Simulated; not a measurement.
# Ni2Ba2Ga2, PBE with spin-orbit coupling: a self-consistent calculation at fixed positions

Program: an electronic-structure code (development build), plane waves with its own PAW datasets. The cell is a known structure type with other elements put in, at an estimated volume. It was generated, and needn't be a real material.

## Input

Lengths are in Å, energies in eV and positions fractional. Keys for the starting density, mixing and convergence are left out.

```yaml
crystal:
  lattice:
    - [4.482969, 0.0, 0.0]
    - [0.0, 4.482969, 0.0]
    - [0.0, 0.0, 7.890025]
  atoms:
    - { symbol: Ni, position: [0.0, 0.0, 0.0], spin: 2, spin_axis: [0.0, 0.0, 1.0] }
    - { symbol: Ni, position: [0.5, 0.5, 0.0], spin: 2, spin_axis: [0.0, 0.0, 1.0] }
    - { symbol: Ba, position: [0.5, 0.0, 0.668] }
    - { symbol: Ba, position: [0.0, 0.5, 0.332] }
    - { symbol: Ga, position: [0.5, 0.0, 0.1905] }
    - { symbol: Ga, position: [0.0, 0.5, 0.8095] }
kpoints:
  mp_grid: { grid: [4, 4, 3], shift: [0.0, 0.0, 0.5] }
magnetization:
  noncollinear: true
  spin_orbit: true
scf:
  occupations: { method: fermi_dirac, width: 0.0428 }
hamiltonian:
  pseudopotentials: { kind: paw_fr }
  xc: pbe
basis:
  ecutwfc: 420
```

## Result

- Free energy: -31155.9047 eV per cell, -5192.6508 eV per atom (its zero depends on the PAW datasets)
- Energy extrapolated to zero smearing: -31155.8878 eV per cell
- Valence electrons: 82
- k-points at the start of the run: 12
- Spin: spinor wavefunctions
- Total spin moment of the cell: about (0.0, 0.0, 0.3) μB

Electrons near each atom are the smooth valence density's integral over a sphere (radii in Å: Ni 1.38, Ba 1.40, Ga 1.40). The spheres may overlap, only waves up to 11 Å⁻¹ are summed, and the values aren't ionic charges. The spin moments are the program's own, under a smooth weight round each atom that overlaps its neighbours', so an atom can show some of a neighbour's spin and they needn't add up to the total.

| Atom | Electrons | Spin moment (x, y, z), μB |
|---|---|---|
| Ni 1 | 17.27 | 0.00, 0.00, 0.14 |
| Ni 2 | 17.27 | 0.00, 0.00, 0.14 |
| Ba 3 | 7.33 | 0.00, 0.00, 0.00 |
| Ba 4 | 7.33 | 0.00, 0.00, 0.00 |
| Ga 5 | 11.94 | 0.00, 0.00, -0.01 |
| Ga 6 | 11.94 | 0.00, 0.00, -0.01 |

Long-wave Fourier components of the smooth valence density, as its integral over the cell times exp(-iG·r), in electrons:

| h k l | d, Å | Re | Im |
|---|---|---|---|
| 0 0 1 | 7.890 | 35.3 | 0.00 |
| 0 0 2 | 3.945 | 9.69 | 0.00 |
| 0 1 1 | 3.898 | 0.00 | -10.4 |
| 0 1 -1 | 3.898 | 0.00 | 10.4 |
| 1 0 1 | 3.898 | 0.00 | 10.4 |
| 1 0 -1 | 3.898 | 0.00 | -10.4 |
| 1 1 0 | 3.170 | 1.66 | 0.00 |
| 1 -1 0 | 3.170 | 1.66 | 0.00 |
| 0 1 2 | 2.962 | 0.00 | -17.8 |
| 0 1 -2 | 2.962 | 0.00 | 17.8 |
| 1 0 2 | 2.962 | 0.00 | 17.8 |
| 1 0 -2 | 2.962 | 0.00 | -17.8 |
| 1 1 1 | 2.941 | 23.8 | 0.00 |
| 1 1 -1 | 2.941 | 23.8 | 0.00 |

This state isn't known to be the ground state.
